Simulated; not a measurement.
# B6Zn3Lu2, r2SCAN: a self-consistent calculation at fixed positions

Program: an electronic-structure code (development build), plane waves with its own PAW datasets. The cell is a known structure type with other elements put in, at an estimated volume. It was generated, and needn't be a real material.

## Input

Lengths are in Å, energies in eV and positions fractional. Keys for the starting density, mixing and convergence are left out.

```yaml
crystal:
  lattice:
    - [3.943078, 4.45728, 0.0]
    - [3.943078, -4.45728, 0.0]
    - [0.0, 0.0, -3.554455]
  atoms:
    - { symbol: B, position: [0.391, 0.077, 0.5] }
    - { symbol: B, position: [0.609, 0.923, 0.5] }
    - { symbol: B, position: [0.077, 0.391, 0.5] }
    - { symbol: B, position: [0.923, 0.609, 0.5] }
    - { symbol: Zn, position: [0.0, 0.0, 0.5] }
    - { symbol: B, position: [0.376, 0.376, 0.5] }
    - { symbol: B, position: [0.624, 0.624, 0.5] }
    - { symbol: Zn, position: [0.223, 0.223, 0.0] }
    - { symbol: Zn, position: [0.777, 0.777, 0.0] }
    - { symbol: Lu, position: [0.2768, 0.7232, 0.0] }
    - { symbol: Lu, position: [0.7232, 0.2768, 0.0] }
kpoints:
  mp_grid: { grid: [3, 3, 5], shift: [0.0, 0.0, 0.0] }
magnetization:
  spin_polarized: false
scf:
  occupations: { method: fermi_dirac }
  lower_state_search: "off"
hamiltonian:
  pseudopotentials: { kind: paw }
  xc: r2scan
basis:
  ecutwfc: 500
```

## Result

- Free energy: -40406.7950 eV per cell, -3673.3450 eV per atom (its zero depends on the PAW datasets)
- Energy extrapolated to zero smearing: -40406.7552 eV per cell
- Valence electrons: 104
- k-points at the start of the run: 12
- Spin: not polarised

Electrons near each atom are the smooth valence density's integral over a sphere (radii in Å: B 1.15, Zn 1.40, Lu 1.40). The spheres may overlap, only waves up to 11 Å⁻¹ are summed, and the values aren't ionic charges.

| Atom | Electrons |
|---|---|
| B 1 | 3.13 |
| B 2 | 3.13 |
| B 3 | 3.13 |
| B 4 | 3.13 |
| Zn 5 | 11.82 |
| B 6 | 3.12 |
| B 7 | 3.12 |
| Zn 8 | 12.01 |
| Zn 9 | 12.01 |
| Lu 10 | 22.91 |
| Lu 11 | 22.91 |

Long-wave Fourier components of the smooth valence density, as its integral over the cell times exp(-iG·r), in electrons:

| h k l | d, Å | Re | Im |
|---|---|---|---|
| 0 1 0 | 5.907 | 4.01 | 0.00 |
| 1 0 0 | 5.907 | 4.01 | 0.00 |
| 1 -1 0 | 4.457 | -7.90 | 0.00 |
| 1 1 0 | 3.943 | 23.2 | 0.00 |
| 0 0 1 | 3.554 | 36.2 | 0.00 |
| 0 1 1 | 3.046 | -9.67 | 0.00 |
| 0 1 -1 | 3.046 | -9.67 | 0.00 |
| 1 0 1 | 3.046 | -9.67 | 0.00 |
| 1 0 -1 | 3.046 | -9.67 | 0.00 |
| 0 2 0 | 2.953 | -37.2 | 0.00 |
| 2 0 0 | 2.953 | -37.2 | 0.00 |
| 1 -2 0 | 2.781 | 24.3 | 0.00 |
| 2 -1 0 | 2.781 | 24.3 | 0.00 |
| 1 -1 1 | 2.779 | -23.3 | 0.00 |

This state isn't known to be the ground state.
